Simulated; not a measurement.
# Al24Zr8, r2SCAN: a self-consistent calculation at fixed positions

Program: an electronic-structure code (development build), plane waves with its own PAW datasets. The cell is a slab in vacuum. It was generated, and needn't be a real material.

## Input

Lengths are in Å, energies in eV and positions fractional. Keys for the starting density, mixing and convergence are left out.

```yaml
crystal:
  lattice:
    - [9.07293, 0.0, 0.0]
    - [0.735027, -3.879187, 0.0]
    - [0.0, 0.0, 32.10409078]
  atoms:
    - { symbol: Al, position: [0.066396, 0.907213, 0.37221083] }
    - { symbol: Al, position: [0.169851, 0.784759, 0.49863066] }
    - { symbol: Al, position: [0.280263, 0.634331, 0.61572718] }
    - { symbol: Al, position: [0.344435, 0.583462, 0.73523623] }
    - { symbol: Al, position: [0.027711, 0.44289, 0.31040621] }
    - { symbol: Al, position: [0.124065, 0.373669, 0.42821481] }
    - { symbol: Al, position: [0.241206, 0.210583, 0.55131206] }
    - { symbol: Al, position: [0.297715, 0.135872, 0.67269888] }
    - { symbol: Al, position: [0.502798, 0.219748, 0.28612344] }
    - { symbol: Al, position: [0.60009, 0.10231, 0.39559709] }
    - { symbol: Al, position: [0.707077, 0.032201, 0.52594692] }
    - { symbol: Al, position: [0.78079, 0.940612, 0.64254569] }
    - { symbol: Al, position: [0.566255, 0.619644, 0.33436927] }
    - { symbol: Al, position: [0.646465, 0.577459, 0.46800963] }
    - { symbol: Al, position: [0.732739, 0.435817, 0.59447859] }
    - { symbol: Al, position: [0.848418, 0.33717, 0.71127746] }
    - { symbol: Al, position: [0.324257, 0.243513, 0.35989961] }
    - { symbol: Al, position: [0.430376, 0.15433, 0.48156486] }
    - { symbol: Al, position: [0.52037, 0.05781, 0.59801623] }
    - { symbol: Al, position: [0.598638, 0.004618, 0.72591007] }
    - { symbol: Al, position: [0.755605, 0.654727, 0.26476377] }
    - { symbol: Al, position: [0.86234, 0.506955, 0.38284011] }
    - { symbol: Al, position: [0.95628, 0.383628, 0.51534968] }
    - { symbol: Al, position: [0.000662, 0.281544, 0.63364891] }
    - { symbol: Zr, position: [0.835984, 0.026574, 0.32631702] }
    - { symbol: Zr, position: [0.885061, 0.946411, 0.45453913] }
    - { symbol: Zr, position: [0.981423, 0.882906, 0.57013315] }
    - { symbol: Zr, position: [0.070738, 0.709035, 0.68342215] }
    - { symbol: Zr, position: [0.272307, 0.816133, 0.29756734] }
    - { symbol: Zr, position: [0.3487, 0.807047, 0.4205001] }
    - { symbol: Zr, position: [0.430178, 0.685533, 0.53735094] }
    - { symbol: Zr, position: [0.554516, 0.535411, 0.66013914] }
kpoints:
  mp_grid: { grid: [2, 5, 1], shift: [0.5, 0.5, 0.0] }
magnetization:
  spin_polarized: false
scf:
  occupations: { method: cold, width: 0.0149 }
  lower_state_search: "off"
hamiltonian:
  pseudopotentials: { kind: paw }
  xc: r2scan
efield:
  axis: 3
  dipole_correction: true
basis:
  ecutwfc: 500
```

## Result

- Free energy: -46531.1425 eV per cell, -1454.0982 eV per atom (its zero depends on the PAW datasets)
- Energy extrapolated to zero smearing: -46531.1418 eV per cell
- Valence electrons: 168
- k-points at the start of the run: 5
- Spin: not polarised

Electrons near each atom are the smooth valence density's integral over a sphere (radii in Å: Al 1.40, Zr 1.40). The spheres may overlap, only waves up to 11 Å⁻¹ are summed, and the values aren't ionic charges.

| Atom | Electrons |
|---|---|
| Al 1 | 2.39 |
| Al 2 | 2.34 |
| Al 3 | 2.22 |
| Al 4 | 1.80 |
| Al 5 | 2.25 |
| Al 6 | 2.23 |
| Al 7 | 2.43 |
| Al 8 | 2.18 |
| Al 9 | 2.11 |
| Al 10 | 2.03 |
| Al 11 | 2.20 |
| Al 12 | 2.38 |
| Al 13 | 2.22 |
| Al 14 | 2.13 |
| Al 15 | 2.39 |
| Al 16 | 1.91 |
| Al 17 | 2.29 |
| Al 18 | 2.35 |
| Al 19 | 2.30 |
| Al 20 | 1.83 |
| Al 21 | 1.84 |
| Al 22 | 2.29 |
| Al 23 | 2.34 |
| Al 24 | 2.45 |
| Zr 25 | 10.36 |
| Zr 26 | 10.09 |
| Zr 27 | 10.25 |
| Zr 28 | 10.18 |
| Zr 29 | 9.97 |
| Zr 30 | 10.21 |
| Zr 31 | 10.42 |
| Zr 32 | 10.20 |

Long-wave Fourier components of the smooth valence density, as its integral over the cell times exp(-iG·r), in electrons:

| h k l | d, Å | Re | Im |
|---|---|---|---|
| 0 0 1 | 32.104 | -110 | -0.89 |
| 0 0 2 | 16.052 | 5.96 | -1.71 |
| 0 0 3 | 10.701 | 36.0 | 4.87 |
| 1 0 0 | 8.914 | 3.14 | -4.86 |
| 1 0 1 | 8.589 | -3.72 | 1.72 |
| 1 0 -1 | 8.589 | -1.62 | 3.80 |
| 0 0 4 | 8.026 | -5.33 | -2.68 |
| 1 0 2 | 7.793 | 1.50 | 1.56 |
| 1 0 -2 | 7.793 | -1.23 | -0.90 |
| 1 0 3 | 6.849 | 2.57 | 0.10 |
| 1 0 -3 | 6.849 | 3.62 | 0.82 |
| 0 0 5 | 6.421 | -25.2 | -3.60 |
| 1 0 4 | 5.965 | -2.18 | -5.06 |
| 1 0 -4 | 5.965 | -2.05 | -1.86 |

This state isn't known to be the ground state.
